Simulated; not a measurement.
# NdNiGa3, LDA: a self-consistent calculation at fixed positions

Program: an electronic-structure code (development build), plane waves with its own PAW datasets. The cell is a known structure type with other elements put in, at an estimated volume. It was generated, and needn't be a real material.

## Input

Lengths are in Å, energies in eV and positions fractional. Keys for the starting density, mixing and convergence are left out.

```yaml
crystal:
  lattice:
    - [0.0, 4.14147706, 0.0]
    - [4.14147706, 0.0, 0.0]
    - [2.07073853, 2.07073853, -5.16012006]
  atoms:
    - { symbol: Nd, position: [0.1486, 0.1486, 0.7028], spin: 3, spin_axis: [0.34901, 0.34901, -0.8697] }
    - { symbol: Ni, position: [0.51808, 0.51808, 0.96384], spin: -2, spin_axis: [0.34901, 0.34901, -0.8697] }
    - { symbol: Ga, position: [0.89842, 0.39842, 0.20316] }
    - { symbol: Ga, position: [0.39842, 0.89842, 0.20316] }
    - { symbol: Ga, position: [0.7444, 0.7444, 0.5112] }
kpoints:
  mp_grid: { grid: [5, 5, 4], shift: [0.0, 0.0, 0.0] }
magnetization:
  noncollinear: true
  spin_orbit: false
scf:
  occupations: { method: fermi_dirac }
hamiltonian:
  pseudopotentials: { kind: paw }
  xc: lda
basis:
  ecutwfc: 420
```

## Result

- Free energy: -24041.1597 eV per cell, -4808.2319 eV per atom (its zero depends on the PAW datasets)
- Energy extrapolated to zero smearing: -24040.9324 eV per cell
- Valence electrons: 71
- k-points at the start of the run: 33
- Spin: spinor wavefunctions
- Total spin moment of the cell: about (1.2, 1.2, -2.9) μB

Electrons near each atom are the smooth valence density's integral over a sphere (radii in Å: Nd 1.40, Ni 1.38, Ga 1.40). The spheres may overlap, only waves up to 11 Å⁻¹ are summed, and the values aren't ionic charges. The spin moments are the program's own, under a smooth weight round each atom that overlaps its neighbours', so an atom can show some of a neighbour's spin and they needn't add up to the total.

| Atom | Electrons | Spin moment (x, y, z), μB |
|---|---|---|
| Nd 1 | 11.64 | 1.05, 1.05, -2.62 |
| Ni 2 | 17.86 | -0.01, -0.01, 0.03 |
| Ga 3 | 12.24 | 0.00, 0.00, 0.00 |
| Ga 4 | 12.24 | 0.00, 0.00, 0.00 |
| Ga 5 | 12.39 | 0.00, 0.00, 0.00 |

Long-wave Fourier components of the smooth valence density, as its integral over the cell times exp(-iG·r), in electrons:

| h k l | d, Å | Re | Im |
|---|---|---|---|
| 0 0 1 | 5.160 | 8.07 | -7.07 |
| 0 1 0 | 3.844 | -10.3 | 5.11 |
| 0 1 1 | 3.844 | -10.3 | -5.11 |
| 1 0 0 | 3.844 | -10.3 | 5.11 |
| 1 0 1 | 3.844 | -10.3 | -5.11 |
| 1 1 1 | 2.929 | 10.8 | 0.00 |
| 1 -1 0 | 2.929 | 10.8 | 0.00 |
| 0 1 2 | 2.646 | -16.3 | 6.01 |
| 0 1 -1 | 2.646 | -16.3 | -6.01 |
| 1 0 2 | 2.646 | -16.3 | 6.01 |
| 1 0 -1 | 2.646 | -16.3 | -6.01 |
| 0 0 2 | 2.580 | 1.33 | -7.84 |
| 1 1 0 | 2.547 | -2.41 | -24.1 |
| 1 1 2 | 2.547 | -2.41 | 24.1 |

This state isn't known to be the ground state. An open f shell has many self-consistent states, and a run often ends in a higher one.
